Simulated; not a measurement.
# P3Ag3Ca3, r2SCAN: a self-consistent calculation at fixed positions

Program: an electronic-structure code (development build), plane waves with its own PAW datasets. The cell is strained, with displaced atoms. It was generated, and needn't be a real material.

## Input

Lengths are in Å, energies in eV and positions fractional. Keys for the starting density, mixing and convergence are left out.

```yaml
crystal:
  lattice:
    - [6.772601, -0.016802, 0.061636]
    - [-3.400852, 5.918472, -0.031075]
    - [0.036518, -0.000176, 4.038764]
  atoms:
    - { symbol: P, position: [0.324039, 0.691422, 0.001863] }
    - { symbol: P, position: [0.679114, 0.318304, 0.995606] }
    - { symbol: Ag, position: [0.234714, 0.017084, 0.043451] }
    - { symbol: Ag, position: [0.762891, 0.761085, 0.992468] }
    - { symbol: Ag, position: [0.005122, 0.2702, 0.000912] }
    - { symbol: Ca, position: [0.612343, 0.015818, 0.517136] }
    - { symbol: Ca, position: [0.401569, 0.416919, 0.460976] }
    - { symbol: Ca, position: [0.002285, 0.577954, 0.471203] }
    - { symbol: P, position: [0.002295, 0.996731, 0.515058] }
kpoints:
  mp_grid: { grid: [3, 3, 5], shift: [0.0, 0.0, 0.0] }
magnetization:
  spin_polarized: false
scf:
  occupations: { method: gaussian, width: 0.1706 }
  lower_state_search: "off"
hamiltonian:
  pseudopotentials: { kind: paw }
  xc: r2scan
basis:
  ecutwfc: 500
```

## Result

- Free energy: -30560.8039 eV per cell, -3395.6449 eV per atom (its zero depends on the PAW datasets)
- Energy extrapolated to zero smearing: -30560.8019 eV per cell
- Valence electrons: 102
- k-points at the start of the run: 23
- Spin: not polarised

Electrons near each atom are the smooth valence density's integral over a sphere (radii in Å: P 1.39, Ag 1.40, Ca 1.40). The spheres may overlap, only waves up to 11 Å⁻¹ are summed, and the values aren't ionic charges.

| Atom | Electrons |
|---|---|
| P 1 | 4.68 |
| P 2 | 4.75 |
| Ag 3 | 18.33 |
| Ag 4 | 18.22 |
| Ag 5 | 18.35 |
| Ca 6 | 8.66 |
| Ca 7 | 8.56 |
| Ca 8 | 8.67 |
| P 9 | 4.81 |

Long-wave Fourier components of the smooth valence density, as the integral over the cell of the density times exp(-iG·r), in electrons:

| h k l | d, Å | Re | Im |
|---|---|---|---|
| 0 1 0 | 5.910 | 10.5 | -2.58 |
| 1 -1 0 | 5.888 | 11.5 | 1.56 |
| 1 0 0 | 5.863 | 15.5 | -0.07 |
| 0 0 1 | 4.038 | 26.8 | -5.32 |
| 1 -2 0 | 3.413 | -9.03 | -19.0 |
| 1 1 0 | 3.398 | -16.0 | -12.2 |
| 2 -1 0 | 3.386 | -14.4 | 10.4 |
| 1 -1 1 | 3.355 | 9.98 | -1.66 |
| 1 0 1 | 3.350 | 9.37 | -0.88 |
| 0 1 -1 | 3.334 | 13.7 | -0.13 |
| 0 1 1 | 3.334 | 11.3 | -1.04 |
| 1 -1 -1 | 3.306 | 18.2 | 0.22 |
| 1 0 -1 | 3.302 | 20.7 | 0.28 |
| 0 2 0 | 2.955 | -1.75 | 1.46 |

This state isn't known to be the ground state.
